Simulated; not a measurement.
# Pt8Na4, PBE: a self-consistent calculation at fixed positions

Program: an electronic-structure code (development build), plane waves with its own PAW datasets. The cell is a slab in vacuum. It was generated, and needn't be a real material.

## Input

Lengths are in Å, energies in eV and positions fractional. Keys for the starting density, mixing and convergence are left out.

```yaml
crystal:
  lattice:
    - [7.471891, 0.0, 0.0]
    - [-0.03321, 5.326972, 0.0]
    - [0.0, 0.0, 14.07447]
  atoms:
    - { symbol: Pt, position: [0.888401, 0.638427, 0.143246] }
    - { symbol: Pt, position: [0.363124, 0.121134, 0.329263] }
    - { symbol: Pt, position: [0.130877, 0.885836, 0.050986] }
    - { symbol: Pt, position: [0.617214, 0.376307, 0.238436] }
    - { symbol: Pt, position: [0.6211, 0.375461, 0.039327] }
    - { symbol: Pt, position: [0.124971, 0.842572, 0.237811] }
    - { symbol: Pt, position: [0.887191, 0.132951, 0.142039] }
    - { symbol: Pt, position: [0.355162, 0.624514, 0.329373] }
    - { symbol: Na, position: [0.506236, 0.861531, 0.145028] }
    - { symbol: Na, position: [0.986111, 0.361955, 0.321722] }
    - { symbol: Na, position: [0.240999, 0.383433, 0.152179] }
    - { symbol: Na, position: [0.757937, 0.864696, 0.327085] }
kpoints:
  mp_grid: { grid: [3, 4, 1], shift: [0.5, 0.0, 0.0] }
magnetization:
  spin_polarized: false
scf:
  occupations: { method: fermi_dirac }
  lower_state_search: "off"
hamiltonian:
  pseudopotentials: { kind: paw }
  xc: pbe
basis:
  ecutwfc: 420
```

## Result

- Free energy: -106126.2924 eV per cell, -8843.8577 eV per atom (its zero depends on the PAW datasets)
- Energy extrapolated to zero smearing: -106126.1235 eV per cell
- Valence electrons: 180
- k-points at the start of the run: 7
- Spin: not polarised

Electrons near each atom are the smooth valence density's integral over a sphere (radii in Å: Pt 1.40, Na 1.40). The spheres may overlap, only waves up to 11 Å⁻¹ are summed, and the values aren't ionic charges.

| Atom | Electrons |
|---|---|
| Pt 1 | 17.06 |
| Pt 2 | 16.90 |
| Pt 3 | 16.88 |
| Pt 4 | 16.88 |
| Pt 5 | 16.72 |
| Pt 6 | 17.16 |
| Pt 7 | 16.97 |
| Pt 8 | 16.98 |
| Na 9 | 8.34 |
| Na 10 | 8.35 |
| Na 11 | 8.42 |
| Na 12 | 8.29 |

Long-wave Fourier components of the smooth valence density, as its integral over the cell times exp(-iG·r), in electrons:

| h k l | d, Å | Re | Im |
|---|---|---|---|
| 0 0 1 | 14.075 | 44.1 | -133 |
| 1 0 0 | 7.472 | 3.73 | -4.46 |
| 0 0 2 | 7.037 | -44.6 | -29.4 |
| 1 0 1 | 6.599 | 10.0 | 13.2 |
| 1 0 -1 | 6.599 | 21.6 | 18.8 |
| 0 1 0 | 5.327 | -1.91 | 2.50 |
| 1 0 2 | 5.123 | 23.6 | -18.7 |
| 1 0 -2 | 5.123 | -21.4 | 32.3 |
| 0 1 1 | 4.982 | 3.22 | 1.63 |
| 0 1 -1 | 4.982 | -3.26 | -1.97 |
| 0 0 3 | 4.691 | 16.0 | -6.24 |
| 1 -1 0 | 4.350 | -1.21 | -33.9 |
| 1 1 0 | 4.325 | 35.2 | 2.07 |
| 0 1 2 | 4.247 | 4.67 | -3.50 |

This state isn't known to be the ground state.
